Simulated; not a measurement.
# Cu2Ge2Ca, PBE: a self-consistent calculation at fixed positions

Program: an electronic-structure code (development build), plane waves with its own PAW datasets. The cell is a known structure type with other elements put in, then strained and with its atoms displaced. It was generated, and needn't be a real material.

## Input

Lengths are in Å, energies in eV and positions fractional. Keys for the starting density, mixing and convergence are left out.

```yaml
crystal:
  lattice:
    - [0.122688, 4.198354, 0.137895]
    - [4.103537, 0.122688, -0.144156]
    - [2.295056, 1.986481, -5.094966]
  atoms:
    - { symbol: Cu, position: [0.758344, 0.248398, 0.484402] }
    - { symbol: Cu, position: [0.255342, 0.742883, 0.491078] }
    - { symbol: Ge, position: [0.391408, 0.380605, 0.223767] }
    - { symbol: Ge, position: [0.612394, 0.627026, 0.771838] }
    - { symbol: Ca, position: [0.995562, 0.007893, 0.987095] }
kpoints:
  mp_grid: { grid: [5, 5, 4], shift: [0.5, 0.5, 0.5] }
magnetization:
  spin_polarized: false
scf:
  occupations: { method: fermi_dirac }
  lower_state_search: "off"
hamiltonian:
  pseudopotentials: { kind: paw }
  xc: pbe
basis:
  ecutwfc: 420
```

## Result

- Free energy: -23658.6791 eV per cell, -4731.7358 eV per atom (its zero depends on the PAW datasets)
- Energy extrapolated to zero smearing: -23658.6525 eV per cell
- Valence electrons: 76
- k-points at the start of the run: 50
- Spin: not polarised

Electrons near each atom are the smooth valence density's integral over a sphere (radii in Å: Cu 1.40, Ge 1.40, Ca 1.40). The spheres may overlap, only waves up to 11 Å⁻¹ are summed, and the values aren't ionic charges.

| Atom | Electrons |
|---|---|
| Cu 1 | 18.61 |
| Cu 2 | 18.61 |
| Ge 3 | 13.25 |
| Ge 4 | 13.22 |
| Ca 5 | 8.53 |

Long-wave Fourier components of the smooth valence density, as its integral over the cell times exp(-iG·r), in electrons:

| h k l | d, Å | Re | Im |
|---|---|---|---|
| 0 0 1 | 5.073 | -22.8 | -1.95 |
| 1 0 0 | 3.968 | -9.91 | 0.39 |
| 0 1 1 | 3.894 | -10.9 | 0.38 |
| 1 0 1 | 3.777 | -9.31 | 0.71 |
| 0 1 0 | 3.700 | -9.41 | 0.03 |
| 1 1 1 | 3.021 | -4.14 | -1.90 |
| 1 -1 0 | 2.837 | -4.37 | 2.63 |
| 1 0 -1 | 2.726 | 13.8 | -0.42 |
| 0 1 2 | 2.706 | 14.4 | 0.73 |
| 1 1 2 | 2.600 | 35.2 | 4.40 |
| 1 1 0 | 2.591 | 33.7 | -0.59 |
| 1 -1 -1 | 2.588 | 35.6 | -3.99 |
| 1 0 2 | 2.545 | 13.3 | 0.96 |
| 0 0 2 | 2.537 | 14.4 | 4.41 |

This state isn't known to be the ground state.
